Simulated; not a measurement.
# CBr4, PBE: a self-consistent calculation at fixed positions

Program: an electronic-structure code (development build), plane waves with its own PAW datasets. The system is an isolated atom, molecule or cluster in a periodic box.

## Input

Lengths are in Å, energies in eV and positions fractional. Keys for the starting density, mixing and convergence are left out.

```yaml
crystal:
  lattice:
    - [14.782259, 0.0, 0.0]
    - [0.0, 14.804213, 0.0]
    - [0.0, 0.0, 14.524153]
  atoms:
    - { symbol: C, position: [0.512543142, 0.512423321, 0.46062465] }
    - { symbol: Br, position: [0.39306967, 0.541300911, 0.400054835] }
    - { symbol: Br, position: [0.60693033, 0.607513232, 0.431820794] }
    - { symbol: Br, position: [0.49852178, 0.521346758, 0.599945165] }
    - { symbol: Br, position: [0.55132258, 0.392486768, 0.421362963] }
kpoints:
  mp_grid: { grid: [1, 1, 1], shift: [0.0, 0.0, 0.0] }
magnetization:
  spin_polarized: false
scf:
  occupations: { method: fermi_dirac }
  lower_state_search: "off"
hamiltonian:
  pseudopotentials: { kind: paw }
  xc: pbe
basis:
  ecutwfc: 420
```

## Result

- Free energy: -11382.3524 eV per cell, -2276.4705 eV per atom (its zero depends on the PAW datasets)
- Energy extrapolated to zero smearing: -11382.3524 eV per cell
- Valence electrons: 32
- k-points at the start of the run: 1
- Spin: not polarised

Electrons near each atom are the smooth valence density's integral over a sphere (radii in Å: C 1.06, Br 1.40). The spheres may overlap, only waves up to 11 Å⁻¹ are summed, and the values aren't ionic charges.

| Atom | Electrons |
|---|---|
| C 1 | 3.64 |
| Br 2 | 6.06 |
| Br 3 | 6.06 |
| Br 4 | 6.05 |
| Br 5 | 6.12 |

Long-wave Fourier components of the smooth valence density, as its integral over the cell times exp(-iG·r), in electrons:

| h k l | d, Å | Re | Im |
|---|---|---|---|
| 0 1 0 | 14.804 | -27.6 | 2.94 |
| 1 0 0 | 14.782 | -27.5 | 2.36 |
| 0 0 1 | 14.524 | -26.7 | -6.89 |
| 1 1 0 | 10.460 | 23.6 | -2.95 |
| 1 -1 0 | 10.460 | 24.1 | 0.71 |
| 0 1 1 | 10.368 | 23.3 | 2.86 |
| 0 1 -1 | 10.368 | 22.7 | -7.78 |
| 1 0 1 | 10.360 | 23.4 | 2.69 |
| 1 0 -1 | 10.360 | 22.6 | -7.53 |
| 1 1 1 | 8.488 | -19.3 | -1.13 |
| 1 1 -1 | 8.488 | -19.8 | 6.80 |
| 1 -1 1 | 8.488 | -20.3 | -3.89 |
| 1 -1 -1 | 8.488 | -20.2 | 3.49 |
| 0 2 0 | 7.402 | 17.2 | -5.09 |

This state isn't known to be the ground state.
